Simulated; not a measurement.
# NaO3Fe2, LDA: a self-consistent calculation at fixed positions

Program: an electronic-structure code (development build), plane waves with its own PAW datasets. The cell matches entry 1529899 of the Crystallography Open Database, at 1.047 times its volume per atom.

## Input

Lengths are in Å, energies in eV and positions fractional. Keys for the starting density, mixing and convergence are left out.

```yaml
crystal:
  lattice:
    - [3.09358, 0.0, 0.0]
    - [-1.54679, 2.679119, 0.0]
    - [0.0, 0.0, 7.896903]
  atoms:
    - { symbol: Na, position: [0.0, 0.0, 0.5] }
    - { symbol: O, position: [0.33333, 0.66667, 0.665] }
    - { symbol: O, position: [0.66667, 0.33333, 0.335] }
    - { symbol: O, position: [0.0, 0.0, 0.0] }
    - { symbol: Fe, position: [0.33333, 0.66667, 0.1647] }
    - { symbol: Fe, position: [0.66667, 0.33333, 0.8353] }
kpoints:
  mp_grid: { grid: [7, 7, 3], shift: [0.0, 0.0, 0.0] }
magnetization:
  spin_polarized: false
scf:
  occupations: { method: fermi_dirac }
  lower_state_search: "off"
hamiltonian:
  pseudopotentials: { kind: paw }
  xc: lda
basis:
  ecutwfc: 420
```

## Result

- Free energy: -11967.6184 eV per cell, -1994.6031 eV per atom (its zero depends on the PAW datasets)
- Energy extrapolated to zero smearing: -11967.3938 eV per cell
- Valence electrons: 59
- k-points at the start of the run: 20
- Spin: not polarised

Electrons near each atom are the smooth valence density's integral over a sphere (radii in Å: Na 1.40, O 0.95, Fe 1.40). The spheres may overlap, only waves up to 11 Å⁻¹ are summed, and the values aren't ionic charges.

| Atom | Electrons |
|---|---|
| Na 1 | 8.84 |
| O 2 | 5.48 |
| O 3 | 5.48 |
| O 4 | 5.53 |
| Fe 5 | 15.33 |
| Fe 6 | 15.33 |

Long-wave Fourier components of the smooth valence density, as its integral over the cell times exp(-iG·r), in electrons:

| h k l | d, Å | Re | Im |
|---|---|---|---|
| 0 0 1 | 7.897 | 6.71 | 0.00 |
| 0 0 2 | 3.949 | -4.82 | 0.00 |
| 1 0 0 | 2.679 | -4.27 | 0.00 |
| 1 -1 0 | 2.679 | -4.27 | 0.00 |
| 0 1 0 | 2.679 | -4.27 | 0.00 |
| 0 0 3 | 2.632 | -15.3 | 0.00 |
| 1 0 1 | 2.537 | -15.0 | 0.00 |
| 1 0 -1 | 2.537 | 3.87 | 0.00 |
| 1 -1 1 | 2.537 | 3.87 | 0.00 |
| 1 -1 -1 | 2.537 | -15.0 | 0.00 |
| 0 1 1 | 2.537 | 3.87 | 0.00 |
| 0 1 -1 | 2.537 | -15.0 | 0.00 |
| 1 0 2 | 2.217 | -4.05 | 0.00 |
| 1 0 -2 | 2.217 | 34.2 | 0.00 |

This state isn't known to be the ground state.
